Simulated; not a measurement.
# O7SrAl2B2F, a composed functional: a self-consistent calculation at fixed positions

Program: an electronic-structure code (development build), plane waves with its own PAW datasets. The cell is a crystal's, with a point defect. It was generated, and needn't be a real material.

## Input

Lengths are in Å, energies in eV and positions fractional. Keys for the starting density, mixing and convergence are left out.

```yaml
crystal:
  lattice:
    - [2.507564, 4.283458, 0.272458]
    - [-2.615077, 4.34553, 0.113737]
    - [0.294076, -2.513555, 8.359247]
  atoms:
    - { symbol: O, position: [0.506633, 0.508029, 0.507254] }
    - { symbol: O, position: [0.306762, 0.967308, 0.787954] }
    - { symbol: O, position: [0.510323, 0.330489, 0.788294] }
    - { symbol: O, position: [0.94259, 0.508818, 0.791471] }
    - { symbol: O, position: [0.486071, 0.045718, 0.206602] }
    - { symbol: O, position: [0.061471, 0.678721, 0.220356] }
    - { symbol: O, position: [0.679099, 0.482281, 0.210882] }
    - { symbol: Sr, position: [0.007004, 0.01625, 0.993095] }
    - { symbol: Al, position: [0.610333, 0.567995, 0.720761] }
    - { symbol: Al, position: [0.425448, 0.449553, 0.296048] }
    - { symbol: B, position: [0.732467, 0.737574, 0.195517] }
    - { symbol: B, position: [0.261118, 0.27276, 0.78747] }
    - { symbol: F, position: [0.046983, 0.056594, 0.515097] }
kpoints:
  mp_grid: { grid: [4, 4, 2], shift: [0.5, 0.0, 0.0] }
magnetization:
  spin_polarized: false
scf:
  occupations: { method: cold, width: 0.0285 }
  lower_state_search: "off"
hamiltonian:
  pseudopotentials: { kind: paw }
  xc: { exchange: { rpbe: 0.25, pbe: 0.75 }, correlation: pbe }
basis:
  ecutwfc: 420
```

## Result

- Free energy: -9729.9563 eV per cell, -748.4582 eV per atom (its zero depends on the PAW datasets)
- Energy extrapolated to zero smearing: -9729.9563 eV per cell
- Valence electrons: 71
- k-points at the start of the run: 16
- Spin: not polarised

Electrons near each atom are the smooth valence density's integral over a sphere (radii in Å: O 0.95, Sr 1.40, Al 1.40, B 1.15, F 0.96). The spheres may overlap, only waves up to 11 Å⁻¹ are summed, and the values aren't ionic charges.

| Atom | Electrons |
|---|---|
| O 1 | 5.62 |
| O 2 | 5.85 |
| O 3 | 5.91 |
| O 4 | 5.97 |
| O 5 | 5.81 |
| O 6 | 5.84 |
| O 7 | 5.90 |
| Sr 8 | 7.97 |
| Al 9 | 4.62 |
| Al 10 | 4.25 |
| B 11 | 4.19 |
| B 12 | 4.55 |
| F 13 | 6.48 |

Long-wave Fourier components of the smooth valence density, as its integral over the cell times exp(-iG·r), in electrons:

| h k l | d, Å | Re | Im |
|---|---|---|---|
| 0 0 1 | 8.451 | 4.58 | 1.35 |
| 0 1 0 | 4.378 | -0.59 | -3.07 |
| 1 0 0 | 4.351 | 0.17 | -2.13 |
| 0 0 2 | 4.225 | -15.3 | -0.89 |
| 0 1 -1 | 4.213 | -3.56 | 0.60 |
| 1 1 0 | 4.187 | 8.69 | -5.89 |
| 1 1 -1 | 4.180 | -12.3 | 2.46 |
| 1 0 -1 | 3.989 | -2.88 | 0.46 |
| 1 0 1 | 3.758 | 10.7 | 2.47 |
| 0 1 1 | 3.628 | 12.1 | 1.34 |
| 1 1 1 | 3.433 | -1.82 | 3.16 |
| 1 1 -2 | 3.421 | 20.4 | -3.72 |
| 0 1 -2 | 3.361 | 8.05 | -1.09 |
| 1 0 -2 | 3.149 | 6.50 | -2.03 |

This state isn't known to be the ground state.
